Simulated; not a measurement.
# Ir2Ti6, PBE: a self-consistent calculation at fixed positions

Program: an electronic-structure code (development build), plane waves with its own PAW datasets. The cell is strained, with displaced atoms. It was generated, and needn't be a real material.

## Input

Lengths are in Å, energies in eV and positions fractional. Keys for the starting density, mixing and convergence are left out.

```yaml
crystal:
  lattice:
    - [4.950966, 0.000939, -0.002234]
    - [0.000939, 4.942688, -0.000733]
    - [-0.002234, -0.000733, 4.956245]
  atoms:
    - { symbol: Ir, position: [0.978928, 0.999732, 0.002978] }
    - { symbol: Ir, position: [0.502823, 0.504944, 0.506285] }
    - { symbol: Ti, position: [0.259516, 0.01071, 0.496315] }
    - { symbol: Ti, position: [0.492578, 0.745311, 0.985534] }
    - { symbol: Ti, position: [0.750774, 0.982593, 0.494428] }
    - { symbol: Ti, position: [0.497357, 0.254806, 0.98494] }
    - { symbol: Ti, position: [0.004394, 0.496473, 0.746462] }
    - { symbol: Ti, position: [0.994049, 0.501064, 0.250323] }
kpoints:
  mp_grid: { grid: [4, 4, 4], shift: [0.5, 0.0, 0.5] }
magnetization:
  spin_polarized: false
scf:
  occupations: { method: methfessel_paxton, width: 0.064 }
  lower_state_search: "off"
hamiltonian:
  pseudopotentials: { kind: paw }
  xc: pbe
basis:
  ecutwfc: 420
```

## Result

- Free energy: -38872.9233 eV per cell, -4859.1154 eV per atom (its zero depends on the PAW datasets)
- Energy extrapolated to zero smearing: -38872.9234 eV per cell
- Valence electrons: 106
- k-points at the start of the run: 32
- Spin: not polarised

Electrons near each atom are the smooth valence density's integral over a sphere (radii in Å: Ir 1.40, Ti 1.40). The spheres may overlap, only waves up to 11 Å⁻¹ are summed, and the values aren't ionic charges.

| Atom | Electrons |
|---|---|
| Ir 1 | 16.12 |
| Ir 2 | 16.17 |
| Ti 3 | 11.19 |
| Ti 4 | 11.25 |
| Ti 5 | 11.25 |
| Ti 6 | 11.23 |
| Ti 7 | 11.23 |
| Ti 8 | 11.21 |

Long-wave Fourier components of the smooth valence density, as the integral over the cell of the density times exp(-iG·r), in electrons:

| h k l | d, Å | Re | Im |
|---|---|---|---|
| 0 0 1 | 4.956 | -0.30 | 1.54 |
| 1 0 0 | 4.951 | -0.66 | 1.58 |
| 0 1 0 | 4.943 | -0.66 | 0.72 |
| 1 0 -1 | 3.504 | 5.87 | 2.97 |
| 1 0 1 | 3.501 | 7.27 | -1.41 |
| 0 1 -1 | 3.500 | 5.85 | 0.51 |
| 0 1 1 | 3.499 | 6.40 | -1.86 |
| 1 1 0 | 3.499 | 5.07 | 0.82 |
| 1 -1 0 | 3.497 | 7.52 | 1.65 |
| 1 1 -1 | 2.859 | 2.51 | 1.43 |
| 1 -1 -1 | 2.858 | -0.02 | 0.97 |
| 1 1 1 | 2.857 | 2.20 | 2.03 |
| 1 -1 1 | 2.857 | -1.08 | 1.35 |
| 0 0 2 | 2.478 | 28.0 | 1.81 |

This state isn't known to be the ground state.
